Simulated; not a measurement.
# C2SH4F2, a composed functional: a self-consistent calculation at fixed positions

Program: an electronic-structure code (development build), plane waves with its own PAW datasets. The system is an isolated atom, molecule or cluster in a periodic box.

## Input

Lengths are in Å, energies in eV and positions fractional. Keys for the starting density, mixing and convergence are left out.

```yaml
crystal:
  lattice:
    - [11.648153, 0.0, 0.0]
    - [0.0, 11.520129, 0.0]
    - [0.0, 0.0, 10.449013]
  atoms:
    - { symbol: C, position: [0.578267347, 0.562892229, 0.457046863] }
    - { symbol: S, position: [0.48068077, 0.477652485, 0.384038962] }
    - { symbol: C, position: [0.407402212, 0.402949531, 0.547515825] }
    - { symbol: H, position: [0.655496603, 0.550417489, 0.420799714] }
    - { symbol: H, position: [0.58930564, 0.535887704, 0.557078898] }
    - { symbol: F, position: [0.532433294, 0.651668124, 0.449618969] }
    - { symbol: H, position: [0.463229602, 0.386327685, 0.615961038] }
    - { symbol: F, position: [0.344503397, 0.509629163, 0.581072295] }
    - { symbol: H, position: [0.349196748, 0.348331876, 0.533320805] }
kpoints:
  mp_grid: { grid: [1, 1, 1], shift: [0, 0, 0] }
magnetization:
  spin_polarized: false
scf:
  occupations: { method: fixed }
hamiltonian:
  pseudopotentials: { kind: paw }
  xc:
    exchange: pbe
    correlation: pbe
    exx: { coeff: 0.297, omega: 0.114 }
basis:
  ecutwfc: 420
```

## Result

- Free energy: -3079.6843 eV per cell, -342.1871 eV per atom (its zero depends on the PAW datasets)
- Valence electrons: 32
- k-points at the start of the run: 1
- Spin: not polarised

Electrons near each atom are the smooth valence density's integral over a sphere (radii in Å: C 1.06, S 1.32, H 0.66, F 0.96). The spheres may overlap, only waves up to 11 Å⁻¹ are summed, and the values aren't ionic charges.

| Atom | Electrons |
|---|---|
| C 1 | 6.17 |
| S 2 | 5.67 |
| C 3 | 4.54 |
| H 4 | 1.04 |
| H 5 | 0.90 |
| F 6 | 7.18 |
| H 7 | 1.03 |
| F 8 | 6.77 |
| H 9 | 1.11 |

Long-wave Fourier components of the smooth valence density, as its integral over the cell times exp(-iG·r), in electrons:

| h k l | d, Å | Re | Im |
|---|---|---|---|
| 1 0 0 | 11.648 | -25.7 | -5.12 |
| 0 1 0 | 11.520 | -26.3 | 3.73 |
| 0 0 1 | 10.449 | -27.3 | -1.80 |
| 1 1 0 | 8.191 | 17.0 | 1.33 |
| 1 -1 0 | 8.191 | 24.3 | 8.76 |
| 1 0 1 | 7.778 | 26.2 | 7.21 |
| 1 0 -1 | 7.778 | 17.6 | 1.07 |
| 0 1 1 | 7.740 | 24.7 | -2.74 |
| 0 1 -1 | 7.740 | 19.7 | -4.74 |
| 1 1 1 | 6.446 | -20.1 | -2.33 |
| 1 1 -1 | 6.446 | -8.02 | 1.63 |
| 1 -1 1 | 6.446 | -22.2 | -10.3 |
| 1 -1 -1 | 6.446 | -19.2 | -5.36 |
| 2 0 0 | 5.824 | 12.0 | 4.60 |

This state isn't known to be the ground state.
